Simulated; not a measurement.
# Hg5Cl8S2, a composed functional: a self-consistent calculation at fixed positions

Program: an electronic-structure code (development build), plane waves with its own PAW datasets. The cell is a known structure type with other elements put in, then strained and with its atoms displaced. It was generated, and needn't be a real material.

## Input

Lengths are in Å, energies in eV and positions fractional. Keys for the starting density, mixing and convergence are left out.

```yaml
crystal:
  lattice:
    - [0.006754, 7.479057, -0.118913]
    - [6.780743, -3.733611, 0.129729]
    - [4.264735, 0.137112, -8.181083]
  atoms:
    - { symbol: Hg, position: [0.113749, 0.274649, 0.5329] }
    - { symbol: Hg, position: [0.841083, 0.738596, 0.414756] }
    - { symbol: Hg, position: [0.492823, 0.519528, 0.965447] }
    - { symbol: Hg, position: [0.979033, 0.522822, 0.98352] }
    - { symbol: Hg, position: [0.509755, 0.005902, 0.013277] }
    - { symbol: Cl, position: [0.75229, 0.995109, 0.491159] }
    - { symbol: Cl, position: [0.243656, 0.997783, 0.499327] }
    - { symbol: Cl, position: [0.472005, 0.384893, 0.711939] }
    - { symbol: Cl, position: [0.058443, 0.61535, 0.290264] }
    - { symbol: Cl, position: [0.521796, 0.61753, 0.265995] }
    - { symbol: Cl, position: [0.886099, 0.383448, 0.713721] }
    - { symbol: Cl, position: [0.950092, 0.915098, 0.863672] }
    - { symbol: Cl, position: [0.045014, 0.091627, 0.175373] }
    - { symbol: S, position: [0.67337, 0.279624, 0.103973] }
    - { symbol: S, position: [0.386523, 0.740257, 0.878619] }
kpoints:
  mp_grid: { grid: [3, 3, 3], shift: [0.0, 0.5, 0.0] }
magnetization:
  spin_polarized: false
scf:
  occupations: { method: fermi_dirac }
  lower_state_search: "off"
hamiltonian:
  pseudopotentials: { kind: paw }
  xc:
    exchange: { pbe: { weight: 1.0, kappa: 0.546, mu: 0.2706 } }
    correlation: pbe
basis:
  ecutwfc: 420
```

## Result

- Free energy: -79885.7229 eV per cell, -5325.7149 eV per atom (its zero depends on the PAW datasets)
- Energy extrapolated to zero smearing: -79885.4944 eV per cell
- Valence electrons: 168
- k-points at the start of the run: 14
- Spin: not polarised

Electrons near each atom are the smooth valence density's integral over a sphere (radii in Å: Hg 1.40, Cl 1.28, S 1.32). The spheres may overlap, only waves up to 11 Å⁻¹ are summed, and the values aren't ionic charges.

| Atom | Electrons |
|---|---|
| Hg 1 | 18.23 |
| Hg 2 | 18.37 |
| Hg 3 | 18.65 |
| Hg 4 | 18.81 |
| Hg 5 | 18.46 |
| Cl 6 | 6.07 |
| Cl 7 | 6.00 |
| Cl 8 | 6.05 |
| Cl 9 | 6.09 |
| Cl 10 | 6.09 |
| Cl 11 | 6.05 |
| Cl 12 | 6.06 |
| Cl 13 | 6.13 |
| S 14 | 5.71 |
| S 15 | 5.45 |

Long-wave Fourier components of the smooth valence density, as its integral over the cell times exp(-iG·r), in electrons:

| h k l | d, Å | Re | Im |
|---|---|---|---|
| 0 0 1 | 8.222 | 18.0 | -2.21 |
| 0 1 1 | 6.468 | -0.93 | -1.17 |
| 1 -1 0 | 6.397 | 9.89 | 2.48 |
| 1 0 0 | 6.322 | 9.19 | 8.74 |
| 0 1 0 | 6.048 | -17.9 | 4.28 |
| 1 0 1 | 5.807 | -28.7 | -2.77 |
| 1 -1 -1 | 5.665 | -29.9 | -3.02 |
| 1 -1 1 | 4.598 | -38.7 | -7.50 |
| 1 0 -1 | 4.473 | -40.6 | 7.08 |
| 0 1 2 | 4.469 | -35.4 | -12.5 |
| 0 0 2 | 4.111 | 54.3 | 14.7 |
| 0 1 -1 | 4.070 | -27.7 | 11.8 |
| 1 0 2 | 3.957 | -12.2 | 2.57 |
| 1 1 1 | 3.873 | 18.8 | 10.6 |

This state isn't known to be the ground state.
